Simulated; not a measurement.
# Ge4Ir4Ce2, PBE +U: a self-consistent calculation at fixed positions

Program: an electronic-structure code (development build), plane waves with its own PAW datasets. The cell is a known structure type with other elements put in, at an estimated volume. It was generated, and needn't be a real material.

## Input

Lengths are in Å, energies in eV and positions fractional. Keys for the starting density, mixing and convergence are left out.

```yaml
crystal:
  lattice:
    - [0.0, 4.33491254, 0.0]
    - [8.66982509, 0.0, 0.0]
    - [2.16745627, 2.16745627, -5.03470701]
  atoms:
    - { symbol: Ge, position: [0.375, 0.1875, 0.25], spin: 0.0 }
    - { symbol: Ge, position: [0.375, 0.6875, 0.25], spin: 0.0 }
    - { symbol: Ge, position: [0.625, 0.3125, 0.75], spin: 0.0 }
    - { symbol: Ge, position: [0.625, 0.8125, 0.75], spin: 0.0 }
    - { symbol: Ir, position: [0.75, 0.125, 0.5], spin: 1.0 }
    - { symbol: Ir, position: [0.75, 0.625, 0.5], spin: 1.0 }
    - { symbol: Ir, position: [0.25, 0.375, 0.5], spin: 1.0 }
    - { symbol: Ir, position: [0.25, 0.875, 0.5], spin: 1.0 }
    - { symbol: Ce, position: [0.0, 0.0, 0.0], spin: 1.0 }
    - { symbol: Ce, position: [0.0, 0.5, 0.0], spin: 1.0 }
kpoints:
  mp_grid: { grid: [5, 3, 4], shift: [0.0, 0.0, 0.0] }
magnetization:
  spin_polarized: true
scf:
  occupations: { method: fermi_dirac }
hamiltonian:
  pseudopotentials: { kind: paw }
  xc: pbe
  hubbard:
    projectors: all-electron-ortho-atomic
    sites: [{ species: Ce, l: f, u_eff: 5.02 }]
basis:
  ecutwfc: 420
```

## Result

- Free energy: -78078.0025 eV per cell, -7807.8003 eV per atom (its zero depends on the PAW datasets)
- Energy extrapolated to zero smearing: -78077.9060 eV per cell
- Valence electrons: 148
- k-points at the start of the run: 31
- Spin: collinear
- Total spin moment of the cell: about 2.1 μB

Electrons near each atom are the smooth valence density's integral over a sphere (radii in Å: Ge 1.40, Ir 1.40, Ce 1.40). The spheres may overlap, only waves up to 11 Å⁻¹ are summed, and the values aren't ionic charges. The spin moments are the program's own, from other spheres that don't overlap.

| Atom | Electrons | Spin moment, μB |
|---|---|---|
| Ge 1 | 13.38 | 0.00 |
| Ge 2 | 13.38 | 0.00 |
| Ge 3 | 13.38 | 0.00 |
| Ge 4 | 13.38 | 0.00 |
| Ir 5 | 16.05 | 0.00 |
| Ir 6 | 16.05 | 0.00 |
| Ir 7 | 16.05 | 0.00 |
| Ir 8 | 16.05 | 0.00 |
| Ce 9 | 9.29 | 1.00 |
| Ce 10 | 9.29 | 1.00 |

Long-wave Fourier components of the smooth valence density, as the integral over the cell of the density times exp(-iG·r), in electrons:

| h k l | d, Å | Re | Im |
|---|---|---|---|
| 0 0 1 | 5.035 | -39.2 | 0.00 |
| 0 2 0 | 3.982 | -18.0 | 0.00 |
| 0 2 1 | 3.982 | -18.0 | 0.00 |
| 1 0 0 | 3.982 | -18.0 | 0.00 |
| 1 0 1 | 3.982 | -18.0 | 0.00 |
| 1 2 1 | 3.065 | 7.71 | 0.00 |
| 1 -2 0 | 3.065 | 7.71 | 0.00 |
| 0 2 -1 | 2.654 | 32.5 | 0.00 |
| 0 2 2 | 2.654 | 32.5 | 0.00 |
| 1 0 2 | 2.654 | 32.5 | 0.00 |
| 1 0 -1 | 2.654 | 32.5 | 0.00 |
| 1 2 0 | 2.618 | 41.2 | 0.00 |
| 1 -2 1 | 2.618 | 41.2 | 0.00 |
| 1 2 2 | 2.618 | 41.2 | 0.00 |

This state isn't known to be the ground state. An open f shell has many self-consistent states, and a run often ends in a higher one.
